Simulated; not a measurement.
# Hg4Cd3Br4S4, PBE: a self-consistent calculation at fixed positions

Program: an electronic-structure code (development build), plane waves with its own PAW datasets. The cell is a crystal's, with a point defect. It was generated, and needn't be a real material.

## Input

Lengths are in Å, energies in eV and positions fractional. Keys for the starting density, mixing and convergence are left out.

```yaml
crystal:
  lattice:
    - [9.220502, 0.050855, 0.06306]
    - [4.558384, -9.244484, -0.018407]
    - [-0.032288, -0.02507, -4.677272]
  atoms:
    - { symbol: Hg, position: [0.712375, 0.000752, 0.487314] }
    - { symbol: Hg, position: [0.267362, 0.006781, 0.535195] }
    - { symbol: Hg, position: [0.863057, 0.284506, 0.483121] }
    - { symbol: Hg, position: [0.142645, 0.697706, 0.501754] }
    - { symbol: Cd, position: [0.556889, 0.302375, 0.021581] }
    - { symbol: Cd, position: [0.861853, 0.723362, 0.975305] }
    - { symbol: Cd, position: [0.13775, 0.301743, 0.075986] }
    - { symbol: Br, position: [0.737638, 0.51329, 0.038485] }
    - { symbol: Br, position: [0.2625, 0.494619, 0.987457] }
    - { symbol: Br, position: [0.523999, 0.000431, 0.973151] }
    - { symbol: Br, position: [0.012626, 0.022954, 0.977875] }
    - { symbol: S, position: [0.619293, 0.253887, 0.542222] }
    - { symbol: S, position: [0.385399, 0.732516, 0.493026] }
    - { symbol: S, position: [0.86237, 0.756279, 0.496846] }
    - { symbol: S, position: [0.130734, 0.261409, 0.519427] }
kpoints:
  mp_grid: { grid: [2, 2, 4], shift: [0.5, 0.5, 0.0] }
magnetization:
  spin_polarized: false
scf:
  occupations: { method: cold, width: 0.0323 }
hamiltonian:
  pseudopotentials: { kind: paw }
  xc: pbe
total_charge: -2
basis:
  ecutwfc: 420
```

## Result

- Free energy: -94741.0336 eV per cell, -6316.0689 eV per atom (its zero depends on the PAW datasets)
- Energy extrapolated to zero smearing: -94741.0331 eV per cell
- Valence electrons: 194
- k-points at the start of the run: 8
- Spin: not polarised

Electrons near each atom are the smooth valence density's integral over a sphere (radii in Å: Hg 1.40, Cd 1.40, Br 1.40, S 1.32). The spheres may overlap, only waves up to 11 Å⁻¹ are summed, and the values aren't ionic charges.

| Atom | Electrons |
|---|---|
| Hg 1 | 18.82 |
| Hg 2 | 18.64 |
| Hg 3 | 18.72 |
| Hg 4 | 18.71 |
| Cd 5 | 18.93 |
| Cd 6 | 18.93 |
| Cd 7 | 19.02 |
| Br 8 | 6.09 |
| Br 9 | 6.19 |
| Br 10 | 6.12 |
| Br 11 | 6.08 |
| S 12 | 5.60 |
| S 13 | 5.25 |
| S 14 | 5.73 |
| S 15 | 5.77 |

Long-wave Fourier components of the smooth valence density, as its integral over the cell times exp(-iG·r), in electrons:

| h k l | d, Å | Re | Im |
|---|---|---|---|
| 0 1 0 | 9.269 | 11.3 | -19.2 |
| 1 0 0 | 8.291 | 22.3 | 6.46 |
| 1 1 0 | 8.219 | -7.64 | 17.5 |
| 1 -1 0 | 5.159 | -13.9 | -11.7 |
| 1 2 0 | 5.107 | -36.1 | -16.4 |
| 0 0 1 | 4.677 | -14.1 | -4.51 |
| 0 2 0 | 4.635 | -34.9 | 8.37 |
| 2 1 0 | 4.610 | -40.5 | -11.6 |
| 0 1 1 | 4.193 | -44.7 | -5.23 |
| 0 1 -1 | 4.158 | -22.5 | -19.3 |
| 2 0 0 | 4.146 | -27.6 | -15.8 |
| 2 2 0 | 4.109 | -22.3 | 6.44 |
| 1 0 -1 | 4.104 | -9.91 | 9.85 |
| 1 1 -1 | 4.078 | -26.4 | 11.2 |

This state isn't known to be the ground state.
